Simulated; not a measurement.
# O4Eu2Li2, PBE: a self-consistent calculation at fixed positions

Program: an electronic-structure code (development build), plane waves with its own PAW datasets. The cell is a known structure type with other elements put in, at an estimated volume. It was generated, and needn't be a real material.

## Input

Lengths are in Å, energies in eV and positions fractional. Keys for the starting density, mixing and convergence are left out.

```yaml
crystal:
  lattice:
    - [3.01124252, 1.52969035, 0.0]
    - [2.40177359, 0.0, -5.68578107]
    - [-0.60946893, 4.58906905, -5.68578107]
  atoms:
    - { symbol: O, position: [0.417, 0.344, 0.861], spin: 0.0 }
    - { symbol: O, position: [0.917, 0.844, 0.361], spin: 0.0 }
    - { symbol: O, position: [0.083, 0.156, 0.639], spin: 0.0 }
    - { symbol: O, position: [0.583, 0.656, 0.139], spin: 0.0 }
    - { symbol: Eu, position: [0.25, 0.25, 0.25], spin: 7.0 }
    - { symbol: Eu, position: [0.75, 0.75, 0.75], spin: -7.0 }
    - { symbol: Li, position: [0.0, 0.0, 0.0], spin: 0.0 }
    - { symbol: Li, position: [0.5, 0.5, 0.5], spin: 0.0 }
kpoints:
  mp_grid: { grid: [6, 4, 4], shift: [0.0, 0.0, 0.5] }
magnetization:
  spin_polarized: true
scf:
  occupations: { method: fermi_dirac, width: 0.0151 }
hamiltonian:
  pseudopotentials: { kind: paw }
  xc: pbe
basis:
  ecutwfc: 420
```

## Result

- Free energy: -20218.0205 eV per cell, -2527.2526 eV per atom (its zero depends on the PAW datasets)
- Energy extrapolated to zero smearing: -20218.0176 eV per cell
- Valence electrons: 64
- k-points at the start of the run: 48
- Spin: collinear
- Total spin moment of the cell: about -12.0 μB

Electrons near each atom are the smooth valence density's integral over a sphere (radii in Å: O 0.95, Eu 1.40, Li 1.40). The spheres may overlap, only waves up to 11 Å⁻¹ are summed, and the values aren't ionic charges. The spin moments are the program's own, from other spheres that don't overlap.

| Atom | Electrons | Spin moment, μB |
|---|---|---|
| O 1 | 5.55 | 0.25 |
| O 2 | 5.55 | 0.25 |
| O 3 | 5.55 | 0.25 |
| O 4 | 5.55 | 0.25 |
| Eu 5 | 14.82 | -6.24 |
| Eu 6 | 14.82 | -6.24 |
| Li 7 | 3.09 | 0.00 |
| Li 8 | 3.09 | 0.00 |

Long-wave Fourier components of the smooth valence density, as the integral over the cell of the density times exp(-iG·r), in electrons:

| h k l | d, Å | Re | Im |
|---|---|---|---|
| 0 1 1 | 5.686 | -16.6 | 0.00 |
| 1 1 0 | 2.994 | -14.3 | 0.00 |
| 0 2 2 | 2.843 | 7.22 | 0.00 |
| 1 0 -1 | 2.774 | 5.42 | 0.00 |
| 1 0 1 | 2.679 | -16.7 | 0.00 |
| 0 0 2 | 2.679 | -16.7 | 0.00 |
| 1 1 2 | 2.621 | 4.23 | 0.00 |
| 0 1 -1 | 2.621 | 4.23 | 0.00 |
| 1 2 1 | 2.540 | 35.4 | 0.00 |
| 1 -1 0 | 2.265 | 30.1 | 0.00 |
| 0 1 3 | 2.265 | 30.1 | 0.00 |
| 1 -1 -2 | 2.181 | -18.1 | 0.00 |
| 1 2 3 | 2.163 | -15.1 | 0.00 |
| 0 2 0 | 2.163 | -15.1 | 0.00 |

This state isn't known to be the ground state.
